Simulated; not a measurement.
# CsCl, a composed functional: a self-consistent calculation at fixed positions

Program: an electronic-structure code (development build), plane waves with its own PAW datasets. The cell is a known structure type with other elements put in, at an estimated volume. It was generated, and needn't be a real material.

## Input

Lengths are in Å, energies in eV and positions fractional. Keys for the starting density, mixing and convergence are left out.

```yaml
crystal:
  lattice:
    - [4.190953, 0.0, 0.0]
    - [0.0, 4.190953, 0.0]
    - [0.0, 0.0, 4.190953]
  atoms:
    - { symbol: Cs, position: [0.0, 0.0, 0.0] }
    - { symbol: Cl, position: [0.5, 0.5, 0.5] }
kpoints:
  mp_grid: { grid: [3, 3, 3], shift: [0, 0, 0] }
magnetization:
  spin_polarized: false
scf:
  occupations: { method: fermi_dirac }
hamiltonian:
  pseudopotentials: { kind: paw }
  xc: { exchange: pbe, correlation: pbe, exx: { coeff: 0.209 } }
basis:
  ecutwfc: 420
```

## Result

The hybrid ran on the mesh above. Its free energy and density were then corrected to a 4×4×4 mesh, by adding the change that a PBE run showed between the two meshes.

- Free energy: -6758.2841 eV per cell, -3379.1420 eV per atom (its zero depends on the PAW datasets)
- Valence electrons: 16
- k-points at the start of the run: 4
- Spin: not polarised

Electrons near each atom are the smooth valence density's integral over a sphere (radii in Å: Cs 1.40, Cl 1.28). The spheres may overlap, only waves up to 11 Å⁻¹ are summed, and the values aren't ionic charges.

| Atom | Electrons |
|---|---|
| Cs 1 | 6.68 |
| Cl 2 | 6.21 |

Long-wave Fourier components of the smooth valence density, as its integral over the cell times exp(-iG·r), in electrons:

| h k l | d, Å | Re | Im |
|---|---|---|---|
| 0 0 1 | 4.191 | -0.20 | 0.00 |
| 0 1 0 | 4.191 | -0.20 | 0.00 |
| 1 0 0 | 4.191 | -0.20 | 0.00 |
| 0 1 1 | 2.963 | 6.41 | 0.00 |
| 0 1 -1 | 2.963 | 6.41 | 0.00 |
| 1 0 1 | 2.963 | 6.41 | 0.00 |
| 1 0 -1 | 2.963 | 6.41 | 0.00 |
| 1 1 0 | 2.963 | 6.41 | 0.00 |
| 1 -1 0 | 2.963 | 6.41 | 0.00 |
| 1 1 1 | 2.420 | -0.65 | 0.00 |
| 1 1 -1 | 2.420 | -0.65 | 0.00 |
| 1 -1 1 | 2.420 | -0.65 | 0.00 |
| 1 -1 -1 | 2.420 | -0.65 | 0.00 |
| 0 0 2 | 2.095 | 2.41 | 0.00 |

This state isn't known to be the ground state.
